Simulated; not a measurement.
# GeMg2, r2SCAN: a self-consistent calculation at fixed positions

Program: an electronic-structure code (development build), plane waves with its own PAW datasets. The cell is strained, with displaced atoms. It was generated, and needn't be a real material.

## Input

Lengths are in Å, energies in eV and positions fractional. Keys for the starting density, mixing and convergence are left out.

```yaml
crystal:
  lattice:
    - [-0.049816, 3.25451, 3.25043]
    - [3.246245, -1.6e-05, 3.200629]
    - [3.24413, 3.202595, 0.002099]
  atoms:
    - { symbol: Ge, position: [0.024414, 0.962612, 0.007593] }
    - { symbol: Mg, position: [0.252809, 0.25381, 0.242819] }
    - { symbol: Mg, position: [0.752139, 0.740097, 0.741444] }
kpoints:
  mp_grid: { grid: [5, 5, 5], shift: [0.0, 0.0, 0.0] }
magnetization:
  spin_polarized: false
scf:
  occupations: { method: cold, width: 0.189 }
  lower_state_search: "off"
hamiltonian:
  pseudopotentials: { kind: paw }
  xc: r2scan
basis:
  ecutwfc: 500
```

## Result

- Free energy: -8156.6309 eV per cell, -2718.8770 eV per atom (its zero depends on the PAW datasets)
- Energy extrapolated to zero smearing: -8156.6309 eV per cell
- Valence electrons: 34
- k-points at the start of the run: 63
- Spin: not polarised

Electrons near each atom are the smooth valence density's integral over a sphere (radii in Å: Ge 1.40, Mg 1.40). The spheres may overlap, only waves up to 11 Å⁻¹ are summed, and the values aren't ionic charges.

| Atom | Electrons |
|---|---|
| Ge 1 | 13.06 |
| Mg 2 | 8.86 |
| Mg 3 | 8.85 |

Long-wave Fourier components of the smooth valence density, as the integral over the cell of the density times exp(-iG·r), in electrons:

| h k l | d, Å | Re | Im |
|---|---|---|---|
| 1 0 0 | 3.800 | 10.9 | -1.70 |
| 1 1 1 | 3.724 | 11.7 | 0.41 |
| 0 1 0 | 3.723 | 9.99 | 2.56 |
| 0 0 1 | 3.720 | 10.9 | -0.53 |
| 0 1 1 | 3.269 | -4.51 | 0.92 |
| 1 0 1 | 3.228 | -4.58 | -2.54 |
| 1 1 0 | 3.224 | -4.40 | 0.78 |
| 1 -1 0 | 2.315 | 20.0 | -3.48 |
| 1 0 -1 | 2.312 | 20.5 | -1.66 |
| 2 1 1 | 2.299 | 20.4 | -0.49 |
| 1 2 1 | 2.279 | 20.0 | 3.00 |
| 1 1 2 | 2.279 | 20.3 | 1.16 |
| 0 1 -1 | 2.263 | 19.9 | 1.83 |
| 1 -1 -1 | 1.986 | 6.18 | -2.34 |

This state isn't known to be the ground state.
